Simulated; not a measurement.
# O, LDA: a self-consistent calculation at fixed positions

Program: an electronic-structure code (development build), plane waves with its own PAW datasets. The system is an isolated atom, molecule or cluster in a periodic box.

## Input

Lengths are in Å, energies in eV and positions fractional. Keys for the starting density, mixing and convergence are left out.

```yaml
crystal:
  lattice:
    - [8.533639, 0.0, 0.0]
    - [0.0, 8.306242, 0.0]
    - [0.0, 0.0, 8.74847]
  atoms:
    - { symbol: O, position: [0.5, 0.5, 0.5], spin: 2.0 }
kpoints:
  mp_grid: { grid: [1, 1, 1], shift: [0.0, 0.0, 0.0] }
magnetization:
  spin_polarized: true
scf:
  occupations: { method: fermi_dirac }
hamiltonian:
  pseudopotentials: { kind: paw }
  xc: lda
basis:
  ecutwfc: 420
```

## Result

- Free energy: -548.6312 eV per cell, -548.6312 eV per atom (its zero depends on the PAW datasets)
- Energy extrapolated to zero smearing: -548.5357 eV per cell
- Valence electrons: 6
- k-points at the start of the run: 1
- Spin: collinear
- Total spin moment of the cell: about 2.0 μB

Electrons near each atom are the smooth valence density's integral over a sphere (radii in Å: O 0.95). The spheres may overlap, only waves up to 11 Å⁻¹ are summed, and the values aren't ionic charges. The spin moments are the program's own, from other spheres that don't overlap.

| Atom | Electrons | Spin moment, μB |
|---|---|---|
| O 1 | 5.00 | 2.00 |

Long-wave Fourier components of the smooth valence density, as its integral over the cell times exp(-iG·r), in electrons:

| h k l | d, Å | Re | Im |
|---|---|---|---|
| 0 0 1 | 8.748 | -5.73 | 0.00 |
| 1 0 0 | 8.534 | -5.72 | 0.00 |
| 0 1 0 | 8.306 | -5.70 | 0.00 |
| 1 0 1 | 6.109 | 5.47 | 0.00 |
| 1 0 -1 | 6.109 | 5.47 | 0.00 |
| 0 1 1 | 6.024 | 5.45 | 0.00 |
| 0 1 -1 | 6.024 | 5.45 | 0.00 |
| 1 1 0 | 5.952 | 5.44 | 0.00 |
| 1 -1 0 | 5.952 | 5.44 | 0.00 |
| 1 1 1 | 4.921 | -5.20 | 0.00 |
| 1 1 -1 | 4.921 | -5.20 | 0.00 |
| 1 -1 1 | 4.921 | -5.20 | 0.00 |
| 1 -1 -1 | 4.921 | -5.20 | 0.00 |
| 0 0 2 | 4.374 | 5.02 | 0.00 |

This state isn't known to be the ground state.
